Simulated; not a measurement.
# Cr8Sr4, PBE: a self-consistent calculation at fixed positions

Program: an electronic-structure code (development build), plane waves with its own PAW datasets. The cell is a known structure type with other elements put in, then strained and with its atoms displaced. It was generated, and needn't be a real material.

## Input

Lengths are in Å, energies in eV and positions fractional. Keys for the starting density, mixing and convergence are left out.

```yaml
crystal:
  lattice:
    - [2.916379, 5.00051, 0.104234]
    - [-2.767901, 4.914786, -0.005834]
    - [0.178478, 0.092121, 9.134585]
  atoms:
    - { symbol: Cr, position: [0.858843, 0.850307, 0.24449] }
    - { symbol: Cr, position: [0.207993, 0.633116, 0.754057] }
    - { symbol: Cr, position: [0.33871, 0.827706, 0.249219] }
    - { symbol: Cr, position: [0.185285, 0.181751, 0.748812] }
    - { symbol: Cr, position: [0.842979, 0.321925, 0.252395] }
    - { symbol: Cr, position: [0.632106, 0.155024, 0.733109] }
    - { symbol: Sr, position: [0.358984, 0.312427, 0.082596] }
    - { symbol: Sr, position: [0.677128, 0.674302, 0.55218] }
    - { symbol: Sr, position: [0.311969, 0.346531, 0.44138] }
    - { symbol: Sr, position: [0.668396, 0.665319, 0.954635] }
    - { symbol: Cr, position: [0.014453, 0.004054, 0.013903] }
    - { symbol: Cr, position: [0.983577, 0.987533, 0.504876] }
kpoints:
  mp_grid: { grid: [4, 4, 2], shift: [0.0, 0.5, 0.5] }
magnetization:
  spin_polarized: false
scf:
  occupations: { method: fermi_dirac }
  lower_state_search: "off"
hamiltonian:
  pseudopotentials: { kind: paw }
  xc: pbe
basis:
  ecutwfc: 420
```

## Result

- Free energy: -41184.1459 eV per cell, -3432.0122 eV per atom (its zero depends on the PAW datasets)
- Energy extrapolated to zero smearing: -41183.6979 eV per cell
- Valence electrons: 152
- k-points at the start of the run: 16
- Spin: not polarised

Electrons near each atom are the smooth valence density's integral over a sphere (radii in Å: Cr 1.40, Sr 1.40). The spheres may overlap, only waves up to 11 Å⁻¹ are summed, and the values aren't ionic charges.

| Atom | Electrons |
|---|---|
| Cr 1 | 13.19 |
| Cr 2 | 13.08 |
| Cr 3 | 13.12 |
| Cr 4 | 13.11 |
| Cr 5 | 13.15 |
| Cr 6 | 13.16 |
| Sr 7 | 8.19 |
| Sr 8 | 8.18 |
| Sr 9 | 8.21 |
| Sr 10 | 8.16 |
| Cr 11 | 13.11 |
| Cr 12 | 13.09 |

Long-wave Fourier components of the smooth valence density, as its integral over the cell times exp(-iG·r), in electrons:

| h k l | d, Å | Re | Im |
|---|---|---|---|
| 0 0 1 | 9.128 | -1.37 | -3.11 |
| 1 0 0 | 4.991 | 17.3 | -4.00 |
| 1 1 0 | 4.955 | 18.6 | 4.95 |
| 0 1 0 | 4.866 | 21.0 | -1.79 |
| 0 0 2 | 4.564 | -26.6 | -7.19 |
| 1 0 1 | 4.462 | 12.8 | -9.30 |
| 1 1 1 | 4.390 | -11.8 | -12.0 |
| 0 1 -1 | 4.337 | -11.4 | 3.92 |
| 1 1 -1 | 4.320 | 13.8 | 3.19 |
| 1 0 -1 | 4.301 | -14.0 | 5.16 |
| 0 1 1 | 4.253 | 12.1 | -3.26 |
| 1 0 2 | 3.443 | 8.42 | 6.75 |
| 1 1 2 | 3.390 | 6.22 | -5.37 |
| 0 1 -2 | 3.369 | 5.53 | 9.12 |

This state isn't known to be the ground state.
